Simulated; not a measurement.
# Pb2Ti2O6, r2SCAN +U: a self-consistent calculation at fixed positions

Program: an electronic-structure code (development build), plane waves with its own PAW datasets. The cell matches entry 2107533 of the Crystallography Open Database, at 0.995 times its volume per atom.

## Input

Lengths are in Å, energies in eV and positions fractional. Keys for the starting density, mixing and convergence are left out.

```yaml
crystal:
  lattice:
    - [3.96370464, 0.0, 3.96370464]
    - [0.0, 3.96370464, 0.0]
    - [3.96370464, 0.0, -3.96370464]
  atoms:
    - { symbol: Pb, position: [0.0, 0.0, 0.0] }
    - { symbol: Pb, position: [0.5, 0.0, 0.5] }
    - { symbol: Ti, position: [0.0, 0.5, 0.5] }
    - { symbol: Ti, position: [0.5, 0.5, 0.0] }
    - { symbol: O, position: [0.25, 0.5, 0.75] }
    - { symbol: O, position: [0.75, 0.5, 0.25] }
    - { symbol: O, position: [0.0, 0.0, 0.5] }
    - { symbol: O, position: [0.5, 0.0, 0.0] }
    - { symbol: O, position: [0.25, 0.5, 0.25] }
    - { symbol: O, position: [0.75, 0.5, 0.75] }
kpoints:
  mp_grid: { grid: [3, 5, 3], shift: [0.0, 0.0, 0.0] }
magnetization:
  spin_polarized: true
scf:
  occupations: { method: fermi_dirac }
hamiltonian:
  pseudopotentials: { kind: paw }
  xc: r2scan
  hubbard:
    projectors: all-electron-ortho-atomic
    sites: [{ species: Ti, l: d, u_eff: 3.22 }]
basis:
  ecutwfc: 500
```

## Result

- Free energy: -32266.1802 eV per cell, -3226.6180 eV per atom (its zero depends on the PAW datasets)
- Energy extrapolated to zero smearing: -32266.1802 eV per cell
- Valence electrons: 88
- k-points at the start of the run: 9
- Spin: collinear, with every site's spin moment under 0.01 μB

Electrons near each atom are the smooth valence density's integral over a sphere (radii in Å: Pb 1.40, Ti 1.40, O 0.95). The spheres may overlap, only waves up to 11 Å⁻¹ are summed, and the values aren't ionic charges.

| Atom | Electrons |
|---|---|
| Pb 1 | 11.76 |
| Pb 2 | 11.76 |
| Ti 3 | 11.65 |
| Ti 4 | 11.65 |
| O 5 | 5.74 |
| O 6 | 5.74 |
| O 7 | 5.74 |
| O 8 | 5.74 |
| O 9 | 5.74 |
| O 10 | 5.74 |

Long-wave Fourier components of the smooth valence density, as its integral over the cell times exp(-iG·r), in electrons:

| h k l | d, Å | Re | Im |
|---|---|---|---|
| 0 1 0 | 3.964 | -8.59 | 0.00 |
| 1 0 1 | 3.964 | -8.59 | 0.00 |
| 1 0 -1 | 3.964 | -8.59 | 0.00 |
| 0 0 2 | 2.803 | 18.5 | 0.00 |
| 1 1 1 | 2.803 | 18.5 | 0.00 |
| 1 1 -1 | 2.803 | 18.5 | 0.00 |
| 1 -1 1 | 2.803 | 18.5 | 0.00 |
| 1 -1 -1 | 2.803 | 18.5 | 0.00 |
| 2 0 0 | 2.803 | 18.5 | 0.00 |
| 0 1 2 | 2.288 | 21.4 | 0.00 |
| 0 1 -2 | 2.288 | 21.4 | 0.00 |
| 2 1 0 | 2.288 | 21.4 | 0.00 |
| 2 -1 0 | 2.288 | 21.4 | 0.00 |
| 0 2 0 | 1.982 | 35.9 | 0.00 |

This state isn't known to be the ground state.
